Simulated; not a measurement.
# Ca2C2O6, a composed functional: a self-consistent calculation at fixed positions

Program: an electronic-structure code (development build), plane waves with its own PAW datasets. The cell is strained, with displaced atoms. It was generated, and needn't be a real material.

## Input

Lengths are in Å, energies in eV and positions fractional. Keys for the starting density, mixing and convergence are left out.

```yaml
crystal:
  lattice:
    - [2.551095, 4.459584, 0.006355]
    - [-2.427144, 4.388021, 0.067511]
    - [-0.112148, -2.899808, 5.700864]
  atoms:
    - { symbol: Ca, position: [0.000342, 0.023487, 0.026196] }
    - { symbol: Ca, position: [0.507753, 0.507813, 0.512157] }
    - { symbol: C, position: [0.249826, 0.242761, 0.744335] }
    - { symbol: C, position: [0.770701, 0.719832, 0.249919] }
    - { symbol: O, position: [0.493836, 0.002666, 0.748043] }
    - { symbol: O, position: [0.228777, 0.521936, 0.74608] }
    - { symbol: O, position: [0.993248, 0.241749, 0.746956] }
    - { symbol: O, position: [0.510453, 0.997264, 0.240965] }
    - { symbol: O, position: [0.717184, 0.510788, 0.241425] }
    - { symbol: O, position: [0.00228, 0.769514, 0.242617] }
kpoints:
  mp_grid: { grid: [3, 3, 2], shift: [0, 0, 0] }
magnetization:
  spin_polarized: false
scf:
  occupations: { method: fermi_dirac }
hamiltonian:
  pseudopotentials: { kind: paw }
  xc:
    exchange: hjs_pbesol
    correlation: pbesol
    exx: { coeff: 0.16, omega: 0.296 }
basis:
  ecutwfc: 420
```

## Result

The hybrid ran on the mesh above. Its free energy and density were then corrected to a 4×4×3 mesh, by adding the change that a PBEsol run showed between the two meshes.

- Free energy: -7470.5049 eV per cell, -747.0505 eV per atom (its zero depends on the PAW datasets)
- Valence electrons: 64
- k-points at the start of the run: 10
- Spin: not polarised

Electrons near each atom are the smooth valence density's integral over a sphere (radii in Å: Ca 1.40, C 1.06, O 0.95). The spheres may overlap, only waves up to 11 Å⁻¹ are summed, and the values aren't ionic charges.

| Atom | Electrons |
|---|---|
| Ca 1 | 8.52 |
| Ca 2 | 8.47 |
| C 3 | 5.95 |
| C 4 | 5.92 |
| O 5 | 6.10 |
| O 6 | 5.89 |
| O 7 | 5.93 |
| O 8 | 5.92 |
| O 9 | 6.13 |
| O 10 | 5.89 |

Long-wave Fourier components of the smooth valence density, as the integral over the cell of the density times exp(-iG·r), in electrons:

| h k l | d, Å | Re | Im |
|---|---|---|---|
| 0 0 1 | 5.723 | 0.39 | -0.64 |
| 1 1 -1 | 4.264 | -0.47 | 1.10 |
| 1 0 0 | 4.240 | -0.01 | 0.47 |
| 0 1 0 | 4.186 | 0.61 | 0.32 |
| 1 1 0 | 3.959 | 0.08 | -1.72 |
| 1 0 -1 | 3.930 | -2.05 | 0.28 |
| 0 1 -1 | 3.788 | -1.37 | 0.58 |
| 0 1 1 | 3.079 | 24.1 | -1.97 |
| 1 1 -2 | 3.054 | 22.6 | 0.77 |
| 1 0 1 | 3.049 | 24.3 | 0.08 |
| 0 0 2 | 2.862 | -19.6 | -4.61 |
| 1 1 1 | 2.736 | 0.00 | -1.52 |
| 1 0 -2 | 2.723 | -0.29 | 0.88 |
| 0 1 -2 | 2.641 | -0.76 | -0.38 |

This state isn't known to be the ground state.
